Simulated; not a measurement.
# O3CrY, HSE06: a self-consistent calculation at fixed positions

Program: an electronic-structure code (development build), plane waves with its own PAW datasets. The cell is a known structure type with other elements put in, at an estimated volume. It was generated, and needn't be a real material.

## Input

Lengths are in Å, energies in eV and positions fractional. Keys for the starting density, mixing and convergence are left out.

```yaml
crystal:
  lattice:
    - [3.64534952, 0.0, 0.0]
    - [0.0, 3.64534952, 0.0]
    - [0.0, 0.0, 3.64534952]
  atoms:
    - { symbol: O, position: [0.5, 0.0, 0.0] }
    - { symbol: O, position: [0.0, 0.5, 0.0] }
    - { symbol: O, position: [0.0, 0.0, 0.5] }
    - { symbol: Cr, position: [0.0, 0.0, 0.0], spin: 3.0 }
    - { symbol: "Y", position: [0.5, 0.5, 0.5] }
kpoints:
  mp_grid: { grid: [5, 5, 5], shift: [0, 0, 0] }
magnetization:
  spin_polarized: true
scf:
  occupations: { method: fermi_dirac }
hamiltonian:
  pseudopotentials: { kind: paw }
  xc: hse06
basis:
  ecutwfc: 420
```

## Result

- Free energy: -8935.2250 eV per cell, -1787.0450 eV per atom (its zero depends on the PAW datasets)
- Energy extrapolated to zero smearing: -8935.2250 eV per cell
- Valence electrons: 43
- k-points at the start of the run: 10
- Spin: collinear
- Total spin moment of the cell: about 3.0 μB

Electrons near each atom are the smooth valence density's integral over a sphere (radii in Å: O 0.95, Cr 1.40, Y 1.40). The spheres may overlap, only waves up to 11 Å⁻¹ are summed, and the values aren't ionic charges. The spin moments are the program's own, from other spheres that don't overlap.

| Atom | Electrons | Spin moment, μB |
|---|---|---|
| O 1 | 5.92 | 0.04 |
| O 2 | 5.92 | 0.04 |
| O 3 | 5.92 | 0.04 |
| Cr 4 | 16.01 | 2.21 |
| Y 5 | 8.71 | 0.03 |

Long-wave Fourier components of the smooth valence density, as its integral over the cell times exp(-iG·r), in electrons:

| h k l | d, Å | Re | Im |
|---|---|---|---|
| 0 0 1 | 3.645 | 9.14 | 0.00 |
| 0 1 0 | 3.645 | 9.14 | 0.00 |
| 1 0 0 | 3.645 | 9.14 | 0.00 |
| 0 1 1 | 2.578 | 8.59 | 0.00 |
| 0 1 -1 | 2.578 | 8.59 | 0.00 |
| 1 0 1 | 2.578 | 8.59 | 0.00 |
| 1 0 -1 | 2.578 | 8.59 | 0.00 |
| 1 1 0 | 2.578 | 8.59 | 0.00 |
| 1 -1 0 | 2.578 | 8.59 | 0.00 |
| 1 1 1 | 2.105 | -6.01 | 0.00 |
| 1 1 -1 | 2.105 | -6.01 | 0.00 |
| 1 -1 1 | 2.105 | -6.01 | 0.00 |
| 1 -1 -1 | 2.105 | -6.01 | 0.00 |
| 0 0 2 | 1.823 | 16.2 | 0.00 |

This state isn't known to be the ground state. A hybrid can settle in a wrong state on a partly filled d or f shell, so these values are doubtful.
